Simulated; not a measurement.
# Sr2In4As4, LDA: a self-consistent calculation at fixed positions

Program: an electronic-structure code (development build), plane waves with its own PAW datasets. The cell is a slab in vacuum. It was generated, and needn't be a real material.

## Input

Lengths are in Å, energies in eV and positions fractional. Keys for the starting density, mixing and convergence are left out.

```yaml
crystal:
  lattice:
    - [18.21585, 0.0, 0.0]
    - [-0.033972, -4.116979, 0.0]
    - [0.0, 0.0, 19.6746854]
  atoms:
    - { symbol: Sr, position: [0.494738, 0.215906, 0.49316519] }
    - { symbol: Sr, position: [0.008712, 0.328395, 0.5040724] }
    - { symbol: In, position: [0.323778, 0.677039, 0.43202724] }
    - { symbol: In, position: [0.834335, 0.78574, 0.55147672] }
    - { symbol: In, position: [0.171096, 0.774818, 0.44609297] }
    - { symbol: In, position: [0.674126, 0.746119, 0.56451015] }
    - { symbol: As, position: [0.397853, 0.716745, 0.56797276] }
    - { symbol: As, position: [0.875882, 0.721899, 0.43852435] }
    - { symbol: As, position: [0.122149, 0.722388, 0.5595895] }
    - { symbol: As, position: [0.620247, 0.740677, 0.43417267] }
kpoints:
  mp_grid: { grid: [1, 5, 1], shift: [0.0, 0.0, 0.0] }
magnetization:
  spin_polarized: false
scf:
  occupations: { method: fermi_dirac }
  lower_state_search: "off"
hamiltonian:
  pseudopotentials: { kind: paw }
  xc: lda
efield:
  axis: 3
  dipole_correction: true
basis:
  ecutwfc: 420
```

## Result

- Free energy: -47805.3490 eV per cell, -4780.5349 eV per atom (its zero depends on the PAW datasets)
- Energy extrapolated to zero smearing: -47805.1787 eV per cell
- Valence electrons: 132
- k-points at the start of the run: 3
- Spin: not polarised

Electrons near each atom are the smooth valence density's integral over a sphere (radii in Å: Sr 1.40, In 1.40, As 1.40). The spheres may overlap, only waves up to 11 Å⁻¹ are summed, and the values aren't ionic charges.

| Atom | Electrons |
|---|---|
| Sr 1 | 8.01 |
| Sr 2 | 8.02 |
| In 3 | 11.32 |
| In 4 | 11.51 |
| In 5 | 11.50 |
| In 6 | 11.33 |
| As 7 | 13.71 |
| As 8 | 13.89 |
| As 9 | 13.96 |
| As 10 | 13.72 |

Long-wave Fourier components of the smooth valence density, as the integral over the cell of the density times exp(-iG·r), in electrons:

| h k l | d, Å | Re | Im |
|---|---|---|---|
| 0 0 1 | 19.675 | -122 | -0.58 |
| 1 0 0 | 18.215 | -0.54 | 0.26 |
| 1 0 1 | 13.366 | -0.92 | -0.26 |
| 1 0 -1 | 13.366 | 0.46 | -0.40 |
| 0 0 2 | 9.837 | 93.7 | 0.94 |
| 2 0 0 | 9.108 | -3.69 | -0.69 |
| 1 0 2 | 8.656 | 3.32 | 0.23 |
| 1 0 -2 | 8.656 | 1.11 | 0.74 |
| 2 0 1 | 8.265 | 2.68 | 2.68 |
| 2 0 -1 | 8.265 | 1.93 | -1.05 |
| 2 0 2 | 6.683 | 0.84 | -4.34 |
| 2 0 -2 | 6.683 | 2.03 | 2.10 |
| 0 0 3 | 6.558 | -55.4 | -0.97 |
| 1 0 3 | 6.170 | -5.77 | 0.03 |

This state isn't known to be the ground state.
